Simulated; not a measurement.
# YbBi2Mg2, a composed functional: a self-consistent calculation at fixed positions

Program: an electronic-structure code (development build), plane waves with its own PAW datasets. The cell is a slab in vacuum. It was generated, and needn't be a real material.

## Input

Lengths are in Å, energies in eV and positions fractional. Keys for the starting density, mixing and convergence are left out.

```yaml
crystal:
  lattice:
    - [4.552959, 0.0, 0.0]
    - [2.19101, 3.962331, 0.0]
    - [0.0, 0.0, 22.71430971]
  atoms:
    - { symbol: Yb, position: [0.940798, 0.98177, 0.62578656] }
    - { symbol: Bi, position: [0.657308, 0.645495, 0.37421344] }
    - { symbol: Bi, position: [0.374586, 0.295317, 0.54143431] }
    - { symbol: Mg, position: [0.656194, 0.667811, 0.49734068] }
    - { symbol: Mg, position: [0.373129, 0.267587, 0.41139101] }
kpoints:
  mp_grid: { grid: [5, 5, 1], shift: [0.0, 0.0, 0.0] }
magnetization:
  spin_polarized: false
scf:
  occupations: { method: fermi_dirac }
  lower_state_search: standard
hamiltonian:
  pseudopotentials: { kind: paw }
  xc: { exchange: r2scan, correlation: pbesol }
efield:
  axis: 3
  dipole_correction: true
  amplitude: 0.236
basis:
  ecutwfc: 500
```

## Result

- Free energy: -42525.9174 eV per cell, -8505.1835 eV per atom (its zero depends on the PAW datasets)
- Energy extrapolated to zero smearing: -42525.8462 eV per cell
- Valence electrons: 74
- k-points at the start of the run: 13
- Spin: not polarised

Electrons near each atom are the smooth valence density's integral over a sphere (radii in Å: Yb 1.40, Bi 1.40, Mg 1.40). The spheres may overlap, only waves up to 11 Å⁻¹ are summed, and the values aren't ionic charges.

| Atom | Electrons |
|---|---|
| Yb 1 | 21.96 |
| Bi 2 | 13.03 |
| Bi 3 | 13.16 |
| Mg 4 | 9.00 |
| Mg 5 | 9.01 |

Long-wave Fourier components of the smooth valence density, as its integral over the cell times exp(-iG·r), in electrons:

| h k l | d, Å | Re | Im |
|---|---|---|---|
| 0 0 1 | 22.714 | -59.8 | 4.68 |
| 0 0 2 | 11.357 | 25.9 | -6.92 |
| 0 0 3 | 7.571 | 7.64 | 5.96 |
| 0 0 4 | 5.679 | -23.8 | -3.13 |
| 0 0 5 | 4.543 | 18.1 | 0.97 |
| 1 0 0 | 3.984 | -5.35 | 9.03 |
| 0 1 0 | 3.962 | 4.78 | -0.60 |
| 1 0 1 | 3.925 | 7.91 | 11.8 |
| 1 0 -1 | 3.925 | 7.42 | -23.0 |
| 1 1 0 | 3.911 | -0.18 | 7.12 |
| 0 1 1 | 3.903 | 1.35 | 19.3 |
| 0 1 -1 | 3.903 | -4.11 | -15.2 |
| 1 1 1 | 3.854 | -9.00 | 9.23 |
| 1 1 -1 | 3.854 | 15.2 | -21.4 |

This state isn't known to be the ground state.
